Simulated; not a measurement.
# O6B2Tl6, a composed functional: a self-consistent calculation at fixed positions

Program: an electronic-structure code (development build), plane waves with its own PAW datasets. The cell is strained, with displaced atoms. It was generated, and needn't be a real material.

## Input

Lengths are in Å, energies in eV and positions fractional. Keys for the starting density, mixing and convergence are left out.

```yaml
crystal:
  lattice:
    - [9.372294, -0.014777, 0.222928]
    - [-4.698944, 8.188675, 0.032795]
    - [0.090733, 0.067798, 3.747162]
  atoms:
    - { symbol: O, position: [0.583349, 0.174526, 0.249532] }
    - { symbol: O, position: [0.407643, 0.566577, 0.77031] }
    - { symbol: O, position: [0.846105, 0.416755, 0.218625] }
    - { symbol: O, position: [0.427132, 0.836679, 0.727018] }
    - { symbol: O, position: [0.59019, 0.425068, 0.225351] }
    - { symbol: O, position: [0.139977, 0.597453, 0.766345] }
    - { symbol: B, position: [0.660704, 0.333471, 0.22533] }
    - { symbol: B, position: [0.341078, 0.666433, 0.765675] }
    - { symbol: Tl, position: [0.277499, 0.356542, 0.229944] }
    - { symbol: Tl, position: [0.927623, 0.296631, 0.758561] }
    - { symbol: Tl, position: [0.633442, 0.92828, 0.259297] }
    - { symbol: Tl, position: [0.694589, 0.648175, 0.762247] }
    - { symbol: Tl, position: [0.056528, 0.689539, 0.273186] }
    - { symbol: Tl, position: [0.353103, 0.061737, 0.746148] }
kpoints:
  mp_grid: { grid: [3, 3, 5], shift: [0.0, 0.0, 0.5] }
magnetization:
  spin_polarized: false
scf:
  occupations: { method: methfessel_paxton, width: 0.0364 }
  lower_state_search: "off"
hamiltonian:
  pseudopotentials: { kind: paw }
  xc: { exchange: rpbe, correlation: lyp }
basis:
  ecutwfc: 420
```

## Result

- Free energy: -72402.2280 eV per cell, -5171.5877 eV per atom (its zero depends on the PAW datasets)
- Energy extrapolated to zero smearing: -72402.2280 eV per cell
- Valence electrons: 120
- k-points at the start of the run: 23
- Spin: not polarised

Electrons near each atom are the smooth valence density's integral over a sphere (radii in Å: O 0.95, B 1.15, Tl 1.40). The spheres may overlap, only waves up to 11 Å⁻¹ are summed, and the values aren't ionic charges.

| Atom | Electrons |
|---|---|
| O 1 | 5.89 |
| O 2 | 5.85 |
| O 3 | 5.75 |
| O 4 | 5.81 |
| O 5 | 5.87 |
| O 6 | 5.66 |
| B 7 | 5.47 |
| B 8 | 4.50 |
| Tl 9 | 11.19 |
| Tl 10 | 11.22 |
| Tl 11 | 11.21 |
| Tl 12 | 11.21 |
| Tl 13 | 11.28 |
| Tl 14 | 11.17 |

Long-wave Fourier components of the smooth valence density, as the integral over the cell of the density times exp(-iG·r), in electrons:

| h k l | d, Å | Re | Im |
|---|---|---|---|
| 0 1 0 | 8.177 | -17.8 | 0.52 |
| 1 -1 0 | 8.142 | -17.6 | 0.85 |
| 1 0 0 | 8.111 | -15.1 | 0.58 |
| 1 -2 0 | 4.720 | -9.28 | -0.21 |
| 1 1 0 | 4.702 | -14.2 | -1.60 |
| 2 -1 0 | 4.682 | -14.5 | -1.81 |
| 0 2 0 | 4.089 | -3.20 | 0.09 |
| 2 -2 0 | 4.071 | 0.64 | 3.83 |
| 2 0 0 | 4.055 | -0.66 | -2.44 |
| 0 0 1 | 3.742 | 2.83 | 0.09 |
| 1 0 1 | 3.477 | 10.4 | 0.12 |
| 0 1 1 | 3.450 | -15.9 | -1.53 |
| 1 -1 1 | 3.432 | -8.15 | 0.90 |
| 1 -1 -1 | 3.370 | 11.7 | -0.24 |

This state isn't known to be the ground state.
